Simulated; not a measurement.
# Mo2S4, r2SCAN0: a self-consistent calculation at fixed positions

Program: an electronic-structure code (development build), plane waves with its own PAW datasets. The cell is a known structure type with other elements put in, then strained and with its atoms displaced. It was generated, and needn't be a real material.

## Input

Lengths are in Å, energies in eV and positions fractional. Keys for the starting density, mixing and convergence are left out.

```yaml
crystal:
  lattice:
    - [1.564878, 2.750765, -0.04134]
    - [-1.500556, 2.713629, -0.06266]
    - [0.084047, -0.23671, 12.11199]
  atoms:
    - { symbol: Mo, position: [0.326014, 0.33569, 0.2691] }
    - { symbol: Mo, position: [0.646312, 0.686933, 0.756546] }
    - { symbol: S, position: [0.337553, 0.348547, 0.618162] }
    - { symbol: S, position: [0.673636, 0.675879, 0.126183] }
    - { symbol: S, position: [0.289982, 0.349316, 0.891201] }
    - { symbol: S, position: [0.667982, 0.688771, 0.371658] }
kpoints:
  mp_grid: { grid: [4, 4, 1], shift: [0, 0, 0] }
magnetization:
  spin_polarized: false
scf:
  occupations: { method: fermi_dirac }
hamiltonian:
  pseudopotentials: { kind: paw }
  xc: r2scan0
basis:
  ecutwfc: 500
```

## Result

The hybrid ran on the mesh above. Its free energy and density were then corrected to a 7×7×2 mesh, by adding the change that an r2SCAN run showed between the two meshes.

- Free energy: -13559.0164 eV per cell, -2259.8361 eV per atom (its zero depends on the PAW datasets)
- Valence electrons: 52
- k-points at the start of the run: 10
- Spin: not polarised

Electrons near each atom are the smooth valence density's integral over a sphere (radii in Å: Mo 1.40, S 1.32). The spheres may overlap, only waves up to 11 Å⁻¹ are summed, and the values aren't ionic charges.

| Atom | Electrons |
|---|---|
| Mo 1 | 13.38 |
| Mo 2 | 12.83 |
| S 3 | 5.42 |
| S 4 | 5.37 |
| S 5 | 5.48 |
| S 6 | 6.09 |

Long-wave Fourier components of the smooth valence density, as its integral over the cell times exp(-iG·r), in electrons:

| h k l | d, Å | Re | Im |
|---|---|---|---|
| 0 0 1 | 12.104 | -0.79 | -0.63 |
| 0 0 2 | 6.052 | -22.1 | 3.70 |
| 0 0 3 | 4.035 | 2.90 | 0.69 |
| 0 0 4 | 3.026 | 4.23 | -4.37 |
| 1 1 0 | 2.730 | -12.1 | 0.11 |
| 1 0 0 | 2.700 | -11.0 | -0.77 |
| 1 1 -1 | 2.686 | -6.87 | -1.77 |
| 0 1 0 | 2.645 | -10.1 | 0.82 |
| 1 1 1 | 2.641 | 6.68 | -0.47 |
| 1 0 -1 | 2.639 | 6.74 | 1.25 |
| 1 0 1 | 2.632 | -5.44 | 0.10 |
| 0 1 -1 | 2.601 | 7.00 | 0.27 |
| 0 1 1 | 2.567 | -6.61 | 1.30 |
| 1 1 -2 | 2.526 | 6.63 | 2.32 |

This state isn't known to be the ground state.
